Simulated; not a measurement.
# Pd2P2Sm4, LDA +U: a self-consistent calculation at fixed positions

Program: an electronic-structure code (development build), plane waves with its own PAW datasets. The cell is a known structure type with other elements put in, at an estimated volume. It was generated, and needn't be a real material.

## Input

Lengths are in Å, energies in eV and positions fractional. Keys for the starting density, mixing and convergence are left out.

```yaml
crystal:
  lattice:
    - [4.6414053, 3.73667851, 0.0]
    - [4.6414053, -3.73667851, 0.0]
    - [0.0, 0.0, -5.67461217]
  atoms:
    - { symbol: Pd, position: [0.5, 0.5, 0.0], spin: 1.0 }
    - { symbol: Pd, position: [0.5, 0.5, 0.5], spin: 1.0 }
    - { symbol: P, position: [0.2405, 0.7595, 0.75] }
    - { symbol: P, position: [0.7595, 0.2405, 0.25] }
    - { symbol: Sm, position: [0.6861, 0.9685, 0.75], spin: -5.0 }
    - { symbol: Sm, position: [0.3139, 0.0315, 0.25], spin: -5.0 }
    - { symbol: Sm, position: [0.9685, 0.6861, 0.25], spin: -5.0 }
    - { symbol: Sm, position: [0.0315, 0.3139, 0.75], spin: -5.0 }
  symmetry: { detect: false, time_reversal: true }
kpoints:
  mp_grid: { grid: [3, 3, 3], shift: [0.0, 0.0, 0.0] }
magnetization:
  spin_polarized: true
scf:
  occupations: { method: fermi_dirac, width: 0.0456 }
  lower_state_search: "off"
hamiltonian:
  pseudopotentials: { kind: paw }
  xc: lda
  hubbard:
    projectors: all-electron-ortho-atomic
    sites: [{ species: Sm, l: f, u_eff: 2.21 }]
basis:
  ecutwfc: 420
```

## Result

- Free energy: -47339.2124 eV per cell, -5917.4016 eV per atom (its zero depends on the PAW datasets)
- Energy extrapolated to zero smearing: -47339.1933 eV per cell
- Valence electrons: 110
- k-points at the start of the run: 14
- Spin: collinear
- Total spin moment of the cell: about -25.2 μB

Electrons near each atom are the smooth valence density's integral over a sphere (radii in Å: Pd 1.40, P 1.39, Sm 1.40). The spheres may overlap, only waves up to 11 Å⁻¹ are summed, and the values aren't ionic charges. The spin moments are the program's own, from other spheres that don't overlap.

| Atom | Electrons | Spin moment, μB |
|---|---|---|
| Pd 1 | 17.35 | 0.05 |
| Pd 2 | 17.35 | 0.05 |
| P 3 | 4.56 | 0.05 |
| P 4 | 4.56 | 0.05 |
| Sm 5 | 13.82 | -5.93 |
| Sm 6 | 13.82 | -5.93 |
| Sm 7 | 13.82 | -5.93 |
| Sm 8 | 13.82 | -5.93 |

Long-wave Fourier components of the smooth valence density, as its integral over the cell times exp(-iG·r), in electrons:

| h k l | d, Å | Re | Im |
|---|---|---|---|
| 0 1 0 | 5.821 | -15.9 | 0.00 |
| 1 0 0 | 5.821 | -15.9 | 0.00 |
| 1 1 0 | 4.641 | 9.48 | 0.00 |
| 0 1 1 | 4.063 | 10.3 | 0.00 |
| 0 1 -1 | 4.063 | -10.3 | 0.00 |
| 1 0 1 | 4.063 | -10.3 | 0.00 |
| 1 0 -1 | 4.063 | 10.3 | 0.00 |
| 1 -1 0 | 3.737 | 13.3 | 0.00 |
| 1 -1 1 | 3.121 | -35.1 | 0.00 |
| 1 -1 -1 | 3.121 | 35.1 | 0.00 |
| 0 2 0 | 2.911 | 23.3 | 0.00 |
| 2 0 0 | 2.911 | 23.3 | 0.00 |
| 1 2 0 | 2.859 | -43.1 | 0.00 |
| 2 1 0 | 2.859 | -43.1 | 0.00 |

This state isn't known to be the ground state. An open f shell has many self-consistent states, and a run often ends in a higher one.
